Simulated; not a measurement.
# Br4Be2, PBE: a self-consistent calculation at fixed positions

Program: an electronic-structure code (development build), plane waves with its own PAW datasets. The cell is a crystal's, with a point defect. It was generated, and needn't be a real material.

## Input

Lengths are in Å, energies in eV and positions fractional. Keys for the starting density, mixing and convergence are left out.

```yaml
crystal:
  lattice:
    - [-0.017848, -0.083609, 5.838719]
    - [5.644619, 0.099198, -0.017932]
    - [2.923904, 5.414328, -3.006798]
  atoms:
    - { symbol: Br, position: [0.091381, 0.099075, 0.197576] }
    - { symbol: Br, position: [0.883233, 0.90704, 0.755477] }
    - { symbol: Br, position: [0.380408, 0.293841, 0.782278] }
    - { symbol: Be, position: [0.632863, 0.639598, 0.247739] }
    - { symbol: Br, position: [0.227401, 0.018592, 0.987938] }
    - { symbol: Be, position: [0.768004, 0.967127, 0.03046] }
kpoints:
  mp_grid: { grid: [4, 4, 4], shift: [0.0, 0.5, 0.5] }
magnetization:
  spin_polarized: false
scf:
  occupations: { method: fermi_dirac }
  lower_state_search: "off"
hamiltonian:
  pseudopotentials: { kind: paw }
  xc: pbe
basis:
  ecutwfc: 420
```

## Result

- Free energy: -11308.4902 eV per cell, -1884.7484 eV per atom (its zero depends on the PAW datasets)
- Energy extrapolated to zero smearing: -11308.4403 eV per cell
- Valence electrons: 32
- k-points at the start of the run: 32
- Spin: not polarised

Electrons near each atom are the smooth valence density's integral over a sphere (radii in Å: Br 1.40, Be 1.31). The spheres may overlap, only waves up to 11 Å⁻¹ are summed, and the values aren't ionic charges.

| Atom | Electrons |
|---|---|
| Br 1 | 6.45 |
| Br 2 | 6.28 |
| Br 3 | 6.39 |
| Be 4 | 1.29 |
| Br 5 | 7.00 |
| Be 6 | 2.04 |

Long-wave Fourier components of the smooth valence density, as its integral over the cell times exp(-iG·r), in electrons:

| h k l | d, Å | Re | Im |
|---|---|---|---|
| 0 0 1 | 5.319 | 9.29 | 4.31 |
| 1 0 -1 | 5.181 | 2.68 | -2.02 |
| 0 1 1 | 5.058 | 7.34 | -2.27 |
| 1 0 0 | 5.056 | 4.40 | -5.43 |
| 0 1 0 | 4.914 | 12.2 | -4.21 |
| 1 -1 -1 | 4.068 | 1.43 | -6.43 |
| 1 1 0 | 4.046 | 0.31 | -0.07 |
| 1 -1 -2 | 3.304 | -9.58 | -0.85 |
| 1 1 1 | 3.228 | -8.79 | -4.37 |
| 1 1 -1 | 3.212 | 8.82 | -1.49 |
| 1 -1 0 | 3.163 | 10.3 | -3.27 |
| 1 0 -2 | 3.070 | -1.94 | 0.32 |
| 0 1 2 | 3.050 | -0.02 | 0.17 |
| 1 0 1 | 2.992 | 0.07 | -4.80 |

This state isn't known to be the ground state.
